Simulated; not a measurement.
# ZrGaNi2, PBE: a self-consistent calculation at fixed positions

Program: an electronic-structure code (development build), plane waves with its own PAW datasets. The cell is a known structure type with other elements put in, at an estimated volume, with no exact symmetry. It was generated, and needn't be a real material.

## Input

Lengths are in Å, energies in eV and positions fractional. Keys for the starting density, mixing and convergence are left out.

```yaml
crystal:
  lattice:
    - [-0.042101, 2.876589, 2.898355]
    - [3.094368, -0.065646, 2.9219]
    - [3.188324, 2.994089, -0.159602]
  atoms:
    - { symbol: Zr, position: [0.518167, 0.520341, 0.50173] }
    - { symbol: Ga, position: [0.030274, 0.98212, 0.968622] }
    - { symbol: Ni, position: [0.235653, 0.275117, 0.259214], spin: 1.49, spin_axis: [0.0, 0.0, 1.0] }
    - { symbol: Ni, position: [0.748567, 0.750255, 0.753491], spin: 1.49, spin_axis: [0.86603, 0.0, -0.5] }
kpoints:
  mp_grid: { grid: [5, 5, 5], shift: [0.0, 0.0, 0.0] }
magnetization:
  noncollinear: true
  spin_orbit: false
scf:
  occupations: { method: gaussian, width: 0.0319 }
hamiltonian:
  pseudopotentials: { kind: paw }
  xc: pbe
basis:
  ecutwfc: 420
```

## Result

The moments were held by a constraint that the input above leaves out: spin_locking {"lock_directions": true}.

- Free energy: -19648.0980 eV per cell, -4912.0245 eV per atom (its zero depends on the PAW datasets)
- Energy extrapolated to zero smearing: -19648.0972 eV per cell
- Valence electrons: 61
- k-points at the start of the run: 63
- Spin: spinor wavefunctions, with every site's spin moment under 0.01 μB

Electrons near each atom are the smooth valence density's integral over a sphere (radii in Å: Zr 1.40, Ga 1.40, Ni 1.38). The spheres may overlap, only waves up to 11 Å⁻¹ are summed, and the values aren't ionic charges.

| Atom | Electrons |
|---|---|
| Zr 1 | 10.29 |
| Ga 2 | 12.35 |
| Ni 3 | 17.87 |
| Ni 4 | 17.90 |

Long-wave Fourier components of the smooth valence density, as the integral over the cell of the density times exp(-iG·r), in electrons:

| h k l | d, Å | Re | Im |
|---|---|---|---|
| 0 0 1 | 3.651 | 2.03 | 2.07 |
| 0 1 0 | 3.508 | 0.56 | 2.18 |
| 1 0 0 | 3.460 | 3.94 | -0.99 |
| 1 1 1 | 3.399 | 4.68 | 2.75 |
| 0 1 1 | 3.160 | -12.5 | 5.32 |
| 1 1 0 | 2.984 | -12.4 | -1.31 |
| 1 0 1 | 2.964 | -12.3 | -0.94 |
| 1 0 -1 | 2.218 | 33.3 | -1.17 |
| 1 1 2 | 2.178 | 32.7 | -1.11 |
| 0 1 -1 | 2.170 | 33.3 | -1.94 |
| 1 -1 0 | 2.146 | 32.3 | 0.72 |
| 1 2 1 | 2.124 | 31.8 | -2.89 |
| 2 1 1 | 2.041 | 31.3 | -2.08 |
| 0 1 2 | 1.927 | 5.28 | 3.34 |
